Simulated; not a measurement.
# Pr2Ge2Cd2Se6, PBE: a self-consistent calculation at fixed positions

Program: an electronic-structure code (development build), plane waves with its own PAW datasets. The cell is a known structure type with other elements put in, then strained and with its atoms displaced. It was generated, and needn't be a real material.

## Input

Lengths are in Å, energies in eV and positions fractional. Keys for the starting density, mixing and convergence are left out.

```yaml
crystal:
  lattice:
    - [4.037126, -0.006285, 0.002025]
    - [2.029924, -7.28732, -0.00877]
    - [-0.005276, -0.014099, -10.531984]
  atoms:
    - { symbol: Pr, position: [0.994143, 0.996199, 0.003204] }
    - { symbol: Pr, position: [0.007949, 0.994077, 0.497241] }
    - { symbol: Ge, position: [0.744926, 0.506913, 0.75664] }
    - { symbol: Ge, position: [0.261118, 0.490716, 0.249763] }
    - { symbol: Cd, position: [0.484712, 0.080222, 0.750243] }
    - { symbol: Cd, position: [0.540946, 0.916729, 0.256966] }
    - { symbol: Se, position: [0.048752, 0.887845, 0.754769] }
    - { symbol: Se, position: [0.907825, 0.118411, 0.249252] }
    - { symbol: Se, position: [0.359382, 0.245369, 0.943797] }
    - { symbol: Se, position: [0.633325, 0.747485, 0.435415] }
    - { symbol: Se, position: [0.626075, 0.750911, 0.054697] }
    - { symbol: Se, position: [0.39719, 0.245834, 0.550961] }
kpoints:
  mp_grid: { grid: [5, 3, 2], shift: [0.0, 0.0, 0.5] }
magnetization:
  spin_polarized: false
scf:
  occupations: { method: fermi_dirac }
  lower_state_search: "off"
hamiltonian:
  pseudopotentials: { kind: paw }
  xc: pbe
basis:
  ecutwfc: 420
```

## Result

- Free energy: -71785.2993 eV per cell, -5982.1083 eV per atom (its zero depends on the PAW datasets)
- Energy extrapolated to zero smearing: -71784.7942 eV per cell
- Valence electrons: 190
- k-points at the start of the run: 15
- Spin: not polarised

Electrons near each atom are the smooth valence density's integral over a sphere (radii in Å: Pr 1.40, Ge 1.40, Cd 1.40, Se 1.40). The spheres may overlap, only waves up to 11 Å⁻¹ are summed, and the values aren't ionic charges.

| Atom | Electrons |
|---|---|
| Pr 1 | 10.66 |
| Pr 2 | 10.62 |
| Ge 3 | 12.22 |
| Ge 4 | 12.23 |
| Cd 5 | 19.25 |
| Cd 6 | 19.31 |
| Se 7 | 15.32 |
| Se 8 | 15.29 |
| Se 9 | 15.19 |
| Se 10 | 15.29 |
| Se 11 | 15.16 |
| Se 12 | 15.16 |

Long-wave Fourier components of the smooth valence density, as its integral over the cell times exp(-iG·r), in electrons:

| h k l | d, Å | Re | Im |
|---|---|---|---|
| 0 0 1 | 10.532 | 0.49 | -1.54 |
| 0 1 0 | 7.284 | 51.3 | 0.34 |
| 0 1 1 | 5.998 | 16.7 | 0.71 |
| 0 1 -1 | 5.983 | -17.7 | -0.26 |
| 0 0 2 | 5.266 | -24.9 | 5.17 |
| 0 1 2 | 4.273 | -9.97 | 0.18 |
| 0 1 -2 | 4.262 | -6.31 | -1.18 |
| 1 1 0 | 3.894 | -26.0 | 5.47 |
| 1 0 0 | 3.887 | -29.1 | 6.48 |
| 1 1 -1 | 3.652 | 6.62 | -2.16 |
| 1 1 1 | 3.652 | -8.33 | -1.92 |
| 1 0 -1 | 3.649 | -4.39 | -2.73 |
| 1 0 1 | 3.645 | 9.23 | 0.22 |
| 0 2 0 | 3.642 | 5.02 | -0.23 |

This state isn't known to be the ground state.
